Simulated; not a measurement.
# Mn2GaCuS4, PBE +U: a self-consistent calculation at fixed positions

Program: an electronic-structure code (development build), plane waves with its own PAW datasets. The cell is a known structure type with other elements put in, then strained and with its atoms displaced. It was generated, and needn't be a real material.

## Input

Lengths are in Å, energies in eV and positions fractional. Keys for the starting density, mixing and convergence are left out.

```yaml
crystal:
  lattice:
    - [-0.035901, 5.30507, 0.082059]
    - [5.36852, -0.035901, -0.011732]
    - [2.67789, 2.55358, -5.307638]
  atoms:
    - { symbol: Mn, position: [0.768636, 0.256038, 0.549528] }
    - { symbol: Mn, position: [0.240796, 0.737652, 0.521948] }
    - { symbol: Ga, position: [0.00216, 0.981386, 0.965453] }
    - { symbol: Cu, position: [0.498121, 0.541158, 0.984343] }
    - { symbol: S, position: [0.691061, 0.662391, 0.17835] }
    - { symbol: S, position: [0.39021, 0.870814, 0.792812] }
    - { symbol: S, position: [0.105981, 0.162136, 0.204463] }
    - { symbol: S, position: [0.872783, 0.397971, 0.735447] }
kpoints:
  mp_grid: { grid: [4, 4, 4], shift: [0.0, 0.0, 0.0] }
magnetization:
  spin_polarized: false
scf:
  occupations: { method: tetrahedron }
  lower_state_search: "off"
hamiltonian:
  pseudopotentials: { kind: paw }
  xc: pbe
  hubbard:
    projectors: all-electron-ortho-atomic
    sites: [{ species: Mn, l: d, u: 5.7, j: 0.55 }]
basis:
  ecutwfc: 420
```

## Result

- Free energy: -21804.2481 eV per cell, -2725.5310 eV per atom (its zero depends on the PAW datasets)
- Valence electrons: 86
- k-points at the start of the run: 36
- Spin: not polarised

Electrons near each atom are the smooth valence density's integral over a sphere (radii in Å: Mn 1.40, Ga 1.40, Cu 1.40, S 1.32). The spheres may overlap, only waves up to 11 Å⁻¹ are summed, and the values aren't ionic charges.

| Atom | Electrons |
|---|---|
| Mn 1 | 14.78 |
| Mn 2 | 14.18 |
| Ga 3 | 12.81 |
| Cu 4 | 19.20 |
| S 5 | 5.72 |
| S 6 | 5.87 |
| S 7 | 5.35 |
| S 8 | 5.96 |

Eigenvalues of the Hubbard occupation matrices (for one spin):

- Mn 1 3d: 0.13 0.19 0.62 0.97 0.98
- Mn 2 3d: 0.05 0.09 0.80 0.97 0.97

Long-wave Fourier components of the smooth valence density, as its integral over the cell times exp(-iG·r), in electrons:

| h k l | d, Å | Re | Im |
|---|---|---|---|
| 0 0 1 | 5.341 | 6.90 | 10.2 |
| 1 0 0 | 4.809 | -2.16 | 1.29 |
| 0 1 1 | 4.804 | -2.65 | 6.42 |
| 0 1 0 | 4.789 | -7.40 | 6.14 |
| 1 0 1 | 4.693 | -10.6 | -0.71 |
| 1 -1 0 | 3.798 | 1.71 | 4.55 |
| 1 1 1 | 3.748 | 3.03 | 4.79 |
| 1 -1 -1 | 3.132 | 45.1 | 13.9 |
| 1 1 0 | 3.095 | 41.6 | -13.4 |
| 1 -1 1 | 3.060 | 44.8 | -9.56 |
| 1 1 2 | 3.041 | 39.7 | 5.28 |
| 1 0 -1 | 2.999 | -6.76 | 0.54 |
| 0 1 2 | 2.973 | -11.7 | 9.67 |
| 0 1 -1 | 2.962 | -4.39 | 5.47 |

This state isn't known to be the ground state.
